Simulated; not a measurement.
# Tb2Ni2Bi2, a composed functional: a self-consistent calculation at fixed positions

Program: an electronic-structure code (development build), plane waves with its own PAW datasets. The cell is a known structure type with other elements put in, at an estimated volume. It was generated, and needn't be a real material.

## Input

Lengths are in Å, energies in eV and positions fractional. Keys for the starting density, mixing and convergence are left out.

```yaml
crystal:
  lattice:
    - [2.266238, 3.925238, 0.0]
    - [-2.266238, 3.925238, 0.0]
    - [0.0, 0.0, 8.20194]
  atoms:
    - { symbol: Tb, position: [0.3333, 0.3334, 0.25] }
    - { symbol: Tb, position: [0.6666, 0.6667, 0.75] }
    - { symbol: Ni, position: [0.0, 0.0, 0.0] }
    - { symbol: Ni, position: [0.0, 0.0, 0.5] }
    - { symbol: Bi, position: [0.3333, 0.3334, 0.75] }
    - { symbol: Bi, position: [0.6666, 0.6667, 0.25] }
kpoints:
  mp_grid: { grid: [5, 5, 3], shift: [0.0, 0.0, 0.0] }
magnetization:
  spin_polarized: false
scf:
  occupations: { method: fermi_dirac }
  lower_state_search: "off"
hamiltonian:
  pseudopotentials: { kind: paw }
  xc:
    exchange: { pbe: { weight: 1.0, kappa: 0.853, mu: 0.1995 } }
    correlation: lyp
basis:
  ecutwfc: 420
```

## Result

- Free energy: -56169.4830 eV per cell, -9361.5805 eV per atom (its zero depends on the PAW datasets)
- Energy extrapolated to zero smearing: -56168.6756 eV per cell
- Valence electrons: 104
- k-points at the start of the run: 18
- Spin: not polarised

Electrons near each atom are the smooth valence density's integral over a sphere (radii in Å: Tb 1.40, Ni 1.38, Bi 1.40). The spheres may overlap, only waves up to 11 Å⁻¹ are summed, and the values aren't ionic charges.

| Atom | Electrons |
|---|---|
| Tb 1 | 17.25 |
| Tb 2 | 17.25 |
| Ni 3 | 17.15 |
| Ni 4 | 17.15 |
| Bi 5 | 13.25 |
| Bi 6 | 13.25 |

Long-wave Fourier components of the smooth valence density, as the integral over the cell of the density times exp(-iG·r), in electrons:

| h k l | d, Å | Re | Im |
|---|---|---|---|
| 0 0 2 | 4.101 | -18.6 | 0.00 |
| 1 0 0 | 3.925 | 6.48 | -0.01 |
| 0 1 0 | 3.925 | 6.48 | 0.01 |
| 1 1 0 | 3.925 | 6.49 | 0.00 |
| 1 0 1 | 3.541 | -6.49 | 0.00 |
| 1 0 -1 | 3.541 | 6.49 | 0.00 |
| 0 1 1 | 3.541 | -6.49 | 0.00 |
| 0 1 -1 | 3.541 | 6.49 | 0.00 |
| 1 1 1 | 3.541 | 6.49 | 0.00 |
| 1 1 -1 | 3.541 | -6.49 | 0.00 |
| 0 1 2 | 2.836 | 45.1 | -0.01 |
| 0 1 -2 | 2.836 | 45.1 | -0.01 |
| 1 0 2 | 2.836 | 45.1 | 0.01 |
| 1 0 -2 | 2.836 | 45.1 | 0.01 |

This state isn't known to be the ground state. Spin polarisation was switched off, and a magnetic state may lie much lower.
